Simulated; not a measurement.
# Ni2, PBE: a self-consistent calculation at fixed positions

Program: an electronic-structure code (development build), plane waves with its own PAW datasets. The system is an isolated atom, molecule or cluster in a periodic box.

## Input

Lengths are in Å, energies in eV and positions fractional. Keys for the starting density, mixing and convergence are left out.

```yaml
crystal:
  lattice:
    - [7.231034, 0.0, 0.0]
    - [0.0, 9.689446, 0.0]
    - [0.0, 0.0, 11.638518]
  atoms:
    - { symbol: Ni, position: [0.209279, 0.658566, 0.898723] }
    - { symbol: Ni, position: [0.15632, 0.611104, 0.153466] }
kpoints:
  mp_grid: { grid: [1, 1, 1], shift: [0.0, 0.0, 0.0] }
magnetization:
  spin_polarized: false
scf:
  occupations: { method: fermi_dirac }
  lower_state_search: "off"
hamiltonian:
  pseudopotentials: { kind: paw }
  xc: pbe
basis:
  ecutwfc: 420
```

## Result

- Free energy: -11671.0288 eV per cell, -5835.5144 eV per atom (its zero depends on the PAW datasets)
- Energy extrapolated to zero smearing: -11670.7238 eV per cell
- Valence electrons: 36
- k-points at the start of the run: 1
- Spin: not polarised

Electrons near each atom are the smooth valence density's integral over a sphere (radii in Å: Ni 1.38). The spheres may overlap, only waves up to 11 Å⁻¹ are summed, and the values aren't ionic charges.

| Atom | Electrons |
|---|---|
| Ni 1 | 16.82 |
| Ni 2 | 16.82 |

Long-wave Fourier components of the smooth valence density, as its integral over the cell times exp(-iG·r), in electrons:

| h k l | d, Å | Re | Im |
|---|---|---|---|
| 0 0 1 | 11.639 | 24.3 | -4.02 |
| 0 1 0 | 9.689 | -22.8 | 25.8 |
| 0 1 1 | 7.447 | -14.4 | 23.0 |
| 0 1 -1 | 7.447 | -15.5 | 12.6 |
| 1 0 0 | 7.231 | 13.7 | -30.5 |
| 1 0 1 | 6.142 | 6.85 | -25.9 |
| 1 0 -1 | 6.142 | 10.5 | -15.8 |
| 0 0 2 | 5.819 | -0.61 | 0.21 |
| 1 1 0 | 5.795 | 12.9 | 28.5 |
| 1 -1 0 | 5.795 | -31.4 | 9.76 |
| 1 1 1 | 5.188 | 15.9 | 23.7 |
| 1 1 -1 | 5.188 | 3.70 | 13.9 |
| 1 -1 1 | 5.188 | -20.5 | 10.3 |
| 1 -1 -1 | 5.188 | -21.9 | 3.03 |

This state isn't known to be the ground state.
